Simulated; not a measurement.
# Sn8Ru2Li2, a composed functional: a self-consistent calculation at fixed positions

Program: an electronic-structure code (development build), plane waves with its own PAW datasets. The cell matches entry 1536686 of the Crystallography Open Database, at 0.989 times its volume per atom.

## Input

Lengths are in Å, energies in eV and positions fractional. Keys for the starting density, mixing and convergence are left out.

```yaml
crystal:
  lattice:
    - [-3.30044526, 3.30044526, 5.56365183]
    - [3.30044526, -3.30044526, 5.56365183]
    - [3.30044526, 3.30044526, -5.56365183]
  atoms:
    - { symbol: Sn, position: [0.70283, 0.52337, 0.5] }
    - { symbol: Sn, position: [0.52337, 0.02337, 0.82054] }
    - { symbol: Sn, position: [0.02337, 0.20283, 0.5] }
    - { symbol: Sn, position: [0.20283, 0.70283, 0.17946] }
    - { symbol: Sn, position: [0.79717, 0.29717, 0.82054] }
    - { symbol: Sn, position: [0.97663, 0.79717, 0.5] }
    - { symbol: Sn, position: [0.47663, 0.97663, 0.17946] }
    - { symbol: Sn, position: [0.29717, 0.47663, 0.5] }
    - { symbol: Ru, position: [0.25, 0.25, 0.0] }
    - { symbol: Ru, position: [0.75, 0.75, 0.0] }
    - { symbol: Li, position: [0.0, 0.0, 0.0] }
    - { symbol: Li, position: [0.5, 0.5, 0.0] }
kpoints:
  mp_grid: { grid: [3, 3, 4], shift: [0.5, 0.5, 0.0] }
magnetization:
  spin_polarized: false
scf:
  occupations: { method: fermi_dirac }
  lower_state_search: "off"
hamiltonian:
  pseudopotentials: { kind: paw }
  xc:
    exchange: { pbe: { weight: 1.0, kappa: 1.244, mu: 0.1741 } }
    correlation: pbe
basis:
  ecutwfc: 420
```

## Result

- Free energy: -60024.2480 eV per cell, -5002.0207 eV per atom (its zero depends on the PAW datasets)
- Energy extrapolated to zero smearing: -60024.1715 eV per cell
- Valence electrons: 150
- k-points at the start of the run: 14
- Spin: not polarised

Electrons near each atom are the smooth valence density's integral over a sphere (radii in Å: Sn 1.40, Ru 1.40, Li 1.40). The spheres may overlap, only waves up to 11 Å⁻¹ are summed, and the values aren't ionic charges.

| Atom | Electrons |
|---|---|
| Sn 1 | 12.30 |
| Sn 2 | 12.30 |
| Sn 3 | 12.30 |
| Sn 4 | 12.30 |
| Sn 5 | 12.30 |
| Sn 6 | 12.30 |
| Sn 7 | 12.30 |
| Sn 8 | 12.30 |
| Ru 9 | 15.24 |
| Ru 10 | 15.24 |
| Li 11 | 2.90 |
| Li 12 | 2.90 |

Long-wave Fourier components of the smooth valence density, as its integral over the cell times exp(-iG·r), in electrons:

| h k l | d, Å | Re | Im |
|---|---|---|---|
| 1 1 -1 | 5.564 | -36.4 | 0.00 |
| 0 0 1 | 4.668 | 5.70 | 0.00 |
| 1 -1 0 | 4.668 | 5.68 | 0.00 |
| 1 1 0 | 3.576 | -15.1 | 0.00 |
| 0 2 -1 | 3.576 | -15.1 | 0.00 |
| 1 1 -2 | 3.576 | -15.1 | 0.00 |
| 2 0 -1 | 3.576 | -15.1 | 0.00 |
| 1 -1 1 | 3.300 | -5.06 | 0.00 |
| 1 -1 -1 | 3.300 | -5.06 | 0.00 |
| 0 1 1 | 2.853 | 31.0 | 0.00 |
| 0 1 -2 | 2.853 | -31.0 | 0.00 |
| 1 0 1 | 2.853 | -31.0 | 0.00 |
| 1 0 -2 | 2.853 | 31.0 | 0.00 |
| 1 -2 0 | 2.853 | -31.0 | 0.00 |

This state isn't known to be the ground state.
